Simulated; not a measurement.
# ScV2O8K3, r2SCAN: a self-consistent calculation at fixed positions

Program: an electronic-structure code (development build), plane waves with its own PAW datasets. The cell is strained, with displaced atoms. It was generated, and needn't be a real material.

## Input

Lengths are in Å, energies in eV and positions fractional. Keys for the starting density, mixing and convergence are left out.

```yaml
crystal:
  lattice:
    - [5.89932041, 0.02182406, -0.00185932]
    - [-2.93076, 5.16421816, 0.00576009]
    - [-0.0024112, 0.00723325, 7.68438631]
  atoms:
    - { symbol: Sc, position: [0.98380101, 0.98822839, 0.5014278] }
    - { symbol: V, position: [0.67598387, 0.33222044, 0.74589838] }
    - { symbol: V, position: [0.32589331, 0.66140714, 0.25810102] }
    - { symbol: O, position: [0.67088357, 0.33806748, 0.96531675] }
    - { symbol: O, position: [0.33181284, 0.66914123, 0.03013931] }
    - { symbol: O, position: [0.34309442, 0.173192, 0.66361592] }
    - { symbol: O, position: [0.83208708, 0.18276009, 0.66809306] }
    - { symbol: O, position: [0.81317907, 0.65478845, 0.66064333] }
    - { symbol: O, position: [0.16741867, 0.33349802, 0.33270981] }
    - { symbol: O, position: [0.16273645, 0.8167805, 0.33291847] }
    - { symbol: O, position: [0.66091898, 0.82637945, 0.33560195] }
    - { symbol: K, position: [0.66631003, 0.34110374, 0.30834265] }
    - { symbol: K, position: [0.32834297, 0.67397797, 0.68411503] }
    - { symbol: K, position: [0.00197298, 0.00212613, 0.99654713] }
kpoints:
  mp_grid: { grid: [4, 4, 3], shift: [0.5, 0.0, 0.0] }
magnetization:
  spin_polarized: false
scf:
  occupations: { method: fermi_dirac }
  lower_state_search: "off"
hamiltonian:
  pseudopotentials: { kind: paw }
  xc: r2scan
basis:
  ecutwfc: 500
```

## Result

- Free energy: -17168.0865 eV per cell, -1226.2919 eV per atom (its zero depends on the PAW datasets)
- Energy extrapolated to zero smearing: -17168.0865 eV per cell
- Valence electrons: 112
- k-points at the start of the run: 24
- Spin: not polarised

Electrons near each atom are the smooth valence density's integral over a sphere (radii in Å: Sc 1.40, V 1.40, O 0.95, K 1.40). The spheres may overlap, only waves up to 11 Å⁻¹ are summed, and the values aren't ionic charges.

| Atom | Electrons |
|---|---|
| Sc 1 | 9.63 |
| V 2 | 14.44 |
| V 3 | 14.04 |
| O 4 | 5.67 |
| O 5 | 5.61 |
| O 6 | 5.67 |
| O 7 | 5.78 |
| O 8 | 5.71 |
| O 9 | 5.69 |
| O 10 | 5.73 |
| O 11 | 5.70 |
| K 12 | 7.84 |
| K 13 | 7.84 |
| K 14 | 7.78 |

Long-wave Fourier components of the smooth valence density, as its integral over the cell times exp(-iG·r), in electrons:

| h k l | d, Å | Re | Im |
|---|---|---|---|
| 0 0 1 | 7.684 | -15.0 | 0.17 |
| 0 1 0 | 5.175 | -4.28 | 0.58 |
| 1 0 0 | 5.141 | -1.91 | 1.22 |
| 1 -1 0 | 5.109 | -3.71 | -0.07 |
| 0 1 1 | 4.296 | 11.8 | -0.38 |
| 0 1 -1 | 4.289 | -22.9 | -1.93 |
| 1 0 1 | 4.274 | -23.3 | -1.01 |
| 1 0 -1 | 4.272 | 11.7 | -0.42 |
| 1 -1 -1 | 4.257 | -22.9 | 0.65 |
| 1 -1 1 | 4.252 | 10.2 | -1.27 |
| 0 0 2 | 3.842 | -19.4 | 0.25 |
| 0 1 2 | 3.088 | 18.5 | 1.18 |
| 0 1 -2 | 3.082 | 16.8 | 1.41 |
| 1 0 2 | 3.078 | 15.2 | 0.73 |

This state isn't known to be the ground state.
